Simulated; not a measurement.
# Sb2Na2Ti2Cl, PBEsol with spin-orbit coupling: a self-consistent calculation at fixed positions

Program: an electronic-structure code (development build), plane waves with its own PAW datasets. The cell is a crystal's, with a point defect. It was generated, and needn't be a real material.

## Input

Lengths are in Å, energies in eV and positions fractional. Keys for the starting density, mixing and convergence are left out.

```yaml
crystal:
  lattice:
    - [-0.034969, 4.447582, -0.002052]
    - [4.42283, -0.034969, -0.042877]
    - [2.279414, 2.210397, -8.878876]
  atoms:
    - { symbol: Sb, position: [0.120382, 0.157528, 0.752245] }
    - { symbol: Sb, position: [0.850201, 0.892136, 0.235625] }
    - { symbol: Na, position: [0.349283, 0.33739, 0.37032] }
    - { symbol: Na, position: [0.661715, 0.666462, 0.646037] }
    - { symbol: Ti, position: [0.501701, 0.011126, 0.998796], spin: 1, spin_axis: [0.24173, 0.23441, -0.9416] }
    - { symbol: Ti, position: [0.027767, 0.533088, 0.969724], spin: 1, spin_axis: [0.24173, 0.23441, -0.9416] }
    - { symbol: Cl, position: [0.502178, 0.505657, 0.004936] }
kpoints:
  mp_grid: { grid: [4, 4, 2], shift: [0.0, 0.0, 0.5] }
magnetization:
  noncollinear: true
  spin_orbit: true
scf:
  occupations: { method: fermi_dirac }
hamiltonian:
  pseudopotentials: { kind: paw_fr }
  xc: pbesol
total_charge: 1
basis:
  ecutwfc: 420
```

## Result

- Free energy: -21792.1210 eV per cell, -3113.1601 eV per atom (its zero depends on the PAW datasets)
- Energy extrapolated to zero smearing: -21792.0294 eV per cell
- Valence electrons: 78
- k-points at the start of the run: 32
- Spin: spinor wavefunctions
- Total spin moment of the cell: about (0.1, 0.0, -0.6) μB

Electrons near each atom are the smooth valence density's integral over a sphere (radii in Å: Sb 1.40, Na 1.40, Ti 1.40, Cl 1.28). The spheres may overlap, only waves up to 11 Å⁻¹ are summed, and the values aren't ionic charges. The spin moments are the program's own, under a smooth weight round each atom that overlaps its neighbours', so an atom can show some of a neighbour's spin and they needn't add up to the total.

| Atom | Electrons | Spin moment (x, y, z), μB |
|---|---|---|
| Sb 1 | 13.08 | 0.00, 0.00, 0.00 |
| Sb 2 | 13.00 | 0.00, 0.00, 0.01 |
| Na 3 | 8.17 | 0.00, 0.00, 0.00 |
| Na 4 | 8.19 | 0.00, 0.00, 0.00 |
| Ti 5 | 11.03 | 0.04, 0.00, -0.18 |
| Ti 6 | 10.97 | 0.05, 0.00, -0.24 |
| Cl 7 | 6.64 | 0.01, 0.00, -0.03 |

Long-wave Fourier components of the smooth valence density, as its integral over the cell times exp(-iG·r), in electrons:

| h k l | d, Å | Re | Im |
|---|---|---|---|
| 0 0 1 | 8.855 | 19.0 | 2.62 |
| 0 0 2 | 4.428 | -2.51 | 1.78 |
| 1 0 1 | 4.314 | 8.70 | 3.08 |
| 1 0 0 | 4.312 | 1.60 | 0.22 |
| 0 1 1 | 4.310 | 7.78 | -1.85 |
| 0 1 0 | 4.271 | 2.69 | -0.86 |
| 0 1 2 | 3.572 | -2.90 | -2.02 |
| 1 0 2 | 3.554 | -3.10 | -1.75 |
| 1 0 -1 | 3.550 | -5.10 | -3.41 |
| 0 1 -1 | 3.507 | -3.45 | 5.81 |
| 1 -1 0 | 3.161 | 20.1 | 3.65 |
| 1 1 1 | 3.111 | 19.8 | -0.04 |
| 1 -1 -1 | 2.989 | -18.4 | 0.84 |
| 1 -1 1 | 2.965 | -18.7 | -1.05 |

This state isn't known to be the ground state.
